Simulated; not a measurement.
# Sm2Se6Yb2, a composed functional: a self-consistent calculation at fixed positions

Program: an electronic-structure code (development build), plane waves with its own PAW datasets. The cell is strained, with displaced atoms. It was generated, and needn't be a real material.

## Input

Lengths are in Å, energies in eV and positions fractional. Keys for the starting density, mixing and convergence are left out.

```yaml
crystal:
  lattice:
    - [3.905984, -0.126355, -0.117634]
    - [2.16009, -6.591122, -0.016352]
    - [0.291571, 0.064218, -9.82756]
  atoms:
    - { symbol: Sm, position: [0.774337, 0.462354, 0.732275] }
    - { symbol: Sm, position: [0.258423, 0.474862, 0.2501] }
    - { symbol: Se, position: [0.340149, 0.291615, 0.933399] }
    - { symbol: Se, position: [0.6469, 0.675988, 0.422413] }
    - { symbol: Se, position: [0.643323, 0.704615, 0.078858] }
    - { symbol: Se, position: [0.318819, 0.29424, 0.579367] }
    - { symbol: Se, position: [0.111815, 0.832208, 0.743419] }
    - { symbol: Se, position: [0.915026, 0.180584, 0.245243] }
    - { symbol: Yb, position: [0.939455, 0.032756, 0.010139] }
    - { symbol: Yb, position: [0.982759, 0.011445, 0.514905] }
kpoints:
  mp_grid: { grid: [5, 3, 2], shift: [0.5, 0.5, 0.0] }
magnetization:
  spin_polarized: false
scf:
  occupations: { method: fermi_dirac }
  lower_state_search: "off"
hamiltonian:
  pseudopotentials: { kind: paw }
  xc: { exchange: { b88: 0.72, slater: 0.28 }, correlation: pbe }
basis:
  ecutwfc: 420
```

## Result

- Free energy: -76502.3673 eV per cell, -7650.2367 eV per atom (its zero depends on the PAW datasets)
- Energy extrapolated to zero smearing: -76501.4883 eV per cell
- Valence electrons: 176
- k-points at the start of the run: 16
- Spin: not polarised

Electrons near each atom are the smooth valence density's integral over a sphere (radii in Å: Sm 1.40, Se 1.40, Yb 1.40). The spheres may overlap, only waves up to 11 Å⁻¹ are summed, and the values aren't ionic charges.

| Atom | Electrons |
|---|---|
| Sm 1 | 13.76 |
| Sm 2 | 13.72 |
| Se 3 | 15.12 |
| Se 4 | 15.01 |
| Se 5 | 14.94 |
| Se 6 | 15.28 |
| Se 7 | 15.06 |
| Se 8 | 15.27 |
| Yb 9 | 22.16 |
| Yb 10 | 22.12 |

Long-wave Fourier components of the smooth valence density, as its integral over the cell times exp(-iG·r), in electrons:

| h k l | d, Å | Re | Im |
|---|---|---|---|
| 0 0 1 | 9.813 | -1.26 | -0.33 |
| 0 1 0 | 6.517 | 11.1 | -12.9 |
| 0 1 -1 | 5.469 | 2.99 | -6.59 |
| 0 1 1 | 5.390 | 3.24 | 0.37 |
| 0 0 2 | 4.907 | 20.3 | -12.5 |
| 0 1 -2 | 3.950 | 38.0 | 3.31 |
| 0 1 2 | 3.890 | 34.9 | -7.86 |
| 1 1 0 | 3.800 | 27.8 | -2.93 |
| 1 0 0 | 3.667 | 29.2 | 4.85 |
| 1 1 1 | 3.610 | -9.48 | 7.27 |
| 1 0 1 | 3.506 | 9.76 | 7.61 |
| 1 1 -1 | 3.480 | 6.88 | 3.44 |
| 1 0 -1 | 3.368 | -15.7 | 0.92 |
| 0 0 3 | 3.271 | 6.35 | 1.70 |

This state isn't known to be the ground state.
